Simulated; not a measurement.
# C2H6, BLYP: a self-consistent calculation at fixed positions

Program: an electronic-structure code (development build), plane waves with its own PAW datasets. The system is an isolated atom, molecule or cluster in a periodic box.

## Input

Lengths are in Å, energies in eV and positions fractional. Keys for the starting density, mixing and convergence are left out.

```yaml
crystal:
  lattice:
    - [12.318205, 0.0, 0.0]
    - [0.0, 12.068688, 0.0]
    - [0.0, 0.0, 11.581758]
  atoms:
    - { symbol: C, position: [0.448448963, 0.4820763, 0.499217117] }
    - { symbol: C, position: [0.5475724, 0.54548061, 0.513516083] }
    - { symbol: H, position: [0.565808269, 0.593013853, 0.434299809] }
    - { symbol: H, position: [0.536595426, 0.605314241, 0.588720541] }
    - { symbol: H, position: [0.613308999, 0.494232576, 0.530573235] }
    - { symbol: H, position: [0.386691001, 0.506953479, 0.564961441] }
    - { symbol: H, position: [0.461020996, 0.394685759, 0.512888568] }
    - { symbol: H, position: [0.411393186, 0.50036546, 0.411279459] }
kpoints:
  mp_grid: { grid: [1, 1, 1], shift: [0.0, 0.0, 0.0] }
magnetization:
  spin_polarized: false
scf:
  occupations: { method: fermi_dirac }
  lower_state_search: "off"
hamiltonian:
  pseudopotentials: { kind: paw }
  xc: blyp
basis:
  ecutwfc: 420
```

## Result

- Free energy: -600.3412 eV per cell, -75.0427 eV per atom (its zero depends on the PAW datasets)
- Energy extrapolated to zero smearing: -600.3412 eV per cell
- Valence electrons: 14
- k-points at the start of the run: 1
- Spin: not polarised

Electrons near each atom are the smooth valence density's integral over a sphere (radii in Å: C 1.06, H 0.66). The spheres may overlap, only waves up to 11 Å⁻¹ are summed, and the values aren't ionic charges.

| Atom | Electrons |
|---|---|
| C 1 | 4.67 |
| C 2 | 4.73 |
| H 3 | 0.87 |
| H 4 | 0.83 |
| H 5 | 0.95 |
| H 6 | 0.86 |
| H 7 | 0.90 |
| H 8 | 0.83 |

Long-wave Fourier components of the smooth valence density, as its integral over the cell times exp(-iG·r), in electrons:

| h k l | d, Å | Re | Im |
|---|---|---|---|
| 1 0 0 | 12.318 | -12.5 | -0.23 |
| 0 1 0 | 12.069 | -12.8 | 1.20 |
| 0 0 1 | 11.582 | -13.1 | 0.56 |
| 1 1 0 | 8.621 | 10.5 | -0.77 |
| 1 -1 0 | 8.621 | 12.3 | 1.42 |
| 1 0 1 | 8.438 | 11.5 | -0.31 |
| 1 0 -1 | 8.438 | 11.8 | 0.68 |
| 0 1 1 | 8.356 | 11.8 | -1.52 |
| 0 1 -1 | 8.356 | 12.1 | -0.56 |
| 1 1 1 | 6.915 | -9.47 | 1.08 |
| 1 1 -1 | 6.915 | -10.1 | 0.29 |
| 1 -1 1 | 6.915 | -11.5 | -0.78 |
| 1 -1 -1 | 6.915 | -11.5 | -1.63 |
| 2 0 0 | 6.159 | 8.57 | 0.31 |

This state isn't known to be the ground state.
